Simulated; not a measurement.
# Ba5Cd2Sb4O2, r2SCAN: a self-consistent calculation at fixed positions

Program: an electronic-structure code (development build), plane waves with its own PAW datasets. The cell is strained, with displaced atoms. It was generated, and needn't be a real material.

## Input

Lengths are in Å, energies in eV and positions fractional. Keys for the starting density, mixing and convergence are left out.

```yaml
crystal:
  lattice:
    - [0.054537, 4.671299, 0.018239]
    - [8.3251, -2.240214, 0.040501]
    - [-0.358898, 2.298461, -8.729291]
  atoms:
    - { symbol: Ba, position: [0.045543, 0.343708, 0.295019] }
    - { symbol: Ba, position: [0.950432, 0.655808, 0.7144] }
    - { symbol: Ba, position: [0.292982, 0.95292, 0.354031] }
    - { symbol: Ba, position: [0.711774, 0.04446, 0.652338] }
    - { symbol: Ba, position: [0.998456, 0.002732, 0.009233] }
    - { symbol: Cd, position: [0.259266, 0.396738, 0.874287] }
    - { symbol: Cd, position: [0.718969, 0.591182, 0.121] }
    - { symbol: Sb, position: [0.375774, 0.723442, 0.987552] }
    - { symbol: Sb, position: [0.642357, 0.277708, 0.013082] }
    - { symbol: Sb, position: [0.417349, 0.358526, 0.572807] }
    - { symbol: Sb, position: [0.588214, 0.633081, 0.440015] }
    - { symbol: O, position: [0.123145, 0.946603, 0.687383] }
    - { symbol: O, position: [0.882675, 0.052388, 0.296874] }
kpoints:
  mp_grid: { grid: [4, 2, 2], shift: [0.5, 0.0, 0.5] }
magnetization:
  spin_polarized: false
scf:
  occupations: { method: methfessel_paxton, width: 0.0105 }
  lower_state_search: "off"
hamiltonian:
  pseudopotentials: { kind: paw }
  xc: r2scan
basis:
  ecutwfc: 500
```

## Result

- Free energy: -73505.3107 eV per cell, -5654.2547 eV per atom (its zero depends on the PAW datasets)
- Energy extrapolated to zero smearing: -73505.3107 eV per cell
- Valence electrons: 162
- k-points at the start of the run: 8
- Spin: not polarised

Electrons near each atom are the smooth valence density's integral over a sphere (radii in Å: Ba 1.40, Cd 1.40, Sb 1.40, O 0.95). The spheres may overlap, only waves up to 11 Å⁻¹ are summed, and the values aren't ionic charges.

| Atom | Electrons |
|---|---|
| Ba 1 | 7.47 |
| Ba 2 | 7.48 |
| Ba 3 | 7.43 |
| Ba 4 | 7.45 |
| Ba 5 | 7.48 |
| Cd 6 | 18.90 |
| Cd 7 | 18.88 |
| Sb 8 | 13.34 |
| Sb 9 | 13.36 |
| Sb 10 | 13.37 |
| Sb 11 | 13.34 |
| O 12 | 5.67 |
| O 13 | 5.68 |

Long-wave Fourier components of the smooth valence density, as its integral over the cell times exp(-iG·r), in electrons:

| h k l | d, Å | Re | Im |
|---|---|---|---|
| 0 0 1 | 8.736 | 19.4 | 1.02 |
| 0 1 0 | 8.340 | -27.2 | -1.60 |
| 0 1 -1 | 6.189 | -20.8 | 0.08 |
| 0 1 1 | 5.887 | -4.13 | -1.21 |
| 1 0 0 | 4.402 | -17.4 | 1.05 |
| 0 0 2 | 4.368 | 22.6 | -2.11 |
| 1 0 1 | 4.358 | 25.1 | 1.37 |
| 1 -1 1 | 4.338 | -13.4 | 2.24 |
| 1 -1 0 | 4.325 | 30.8 | 0.60 |
| 0 2 0 | 4.170 | 5.05 | 0.78 |
| 0 1 -2 | 3.951 | -19.8 | 1.69 |
| 0 2 -1 | 3.839 | 9.85 | 2.28 |
| 0 1 2 | 3.792 | -8.31 | 0.78 |
| 0 2 1 | 3.692 | -32.1 | -2.19 |

This state isn't known to be the ground state.
